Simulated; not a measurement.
# F2Sr, r2SCAN: a self-consistent calculation at fixed positions

Program: an electronic-structure code (development build), plane waves with its own PAW datasets. The cell is a crystal's, with a point defect. It was generated, and needn't be a real material.

## Input

Lengths are in Å, energies in eV and positions fractional. Keys for the starting density, mixing and convergence are left out.

```yaml
crystal:
  lattice:
    - [-0.101335, 2.826, 2.817361]
    - [2.836675, -0.145168, 2.861193]
    - [2.79666, 2.829817, -0.105153]
  atoms:
    - { symbol: F, position: [0.98328, 0.014374, 0.018537] }
    - { symbol: Sr, position: [0.238288, 0.216454, 0.307544] }
    - { symbol: F, position: [0.744653, 0.717539, 0.750037] }
kpoints:
  mp_grid: { grid: [5, 5, 5], shift: [0.5, 0.5, 0.5] }
magnetization:
  spin_polarized: false
scf:
  occupations: { method: fermi_dirac }
  lower_state_search: "off"
hamiltonian:
  pseudopotentials: { kind: paw }
  xc: r2scan
basis:
  ecutwfc: 500
```

## Result

- Free energy: -5180.2824 eV per cell, -1726.7608 eV per atom (its zero depends on the PAW datasets)
- Energy extrapolated to zero smearing: -5180.2824 eV per cell
- Valence electrons: 24
- k-points at the start of the run: 63
- Spin: not polarised

Electrons near each atom are the smooth valence density's integral over a sphere (radii in Å: F 0.96, Sr 1.40). The spheres may overlap, only waves up to 11 Å⁻¹ are summed, and the values aren't ionic charges.

| Atom | Electrons |
|---|---|
| F 1 | 6.77 |
| Sr 2 | 7.99 |
| F 3 | 6.71 |

Long-wave Fourier components of the smooth valence density, as its integral over the cell times exp(-iG·r), in electrons:

| h k l | d, Å | Re | Im |
|---|---|---|---|
| 0 1 0 | 3.419 | 5.90 | 0.07 |
| 0 0 1 | 3.357 | 4.07 | 0.31 |
| 1 0 0 | 3.352 | 6.12 | 1.29 |
| 1 1 1 | 3.198 | 7.57 | -1.21 |
| 1 0 1 | 2.895 | -4.33 | 1.02 |
| 1 1 0 | 2.888 | -4.17 | -2.47 |
| 0 1 1 | 2.864 | -4.41 | -1.56 |
| 0 1 -1 | 2.100 | 10.6 | 2.37 |
| 1 -1 0 | 2.089 | 10.8 | -0.24 |
| 1 0 -1 | 2.058 | 10.4 | 2.09 |
| 1 2 1 | 2.011 | 9.92 | 1.23 |
| 2 1 1 | 1.993 | 10.1 | 1.05 |
| 1 1 2 | 1.987 | 9.79 | -0.91 |
| 1 -1 1 | 1.790 | 3.28 | 2.20 |

This state isn't known to be the ground state.
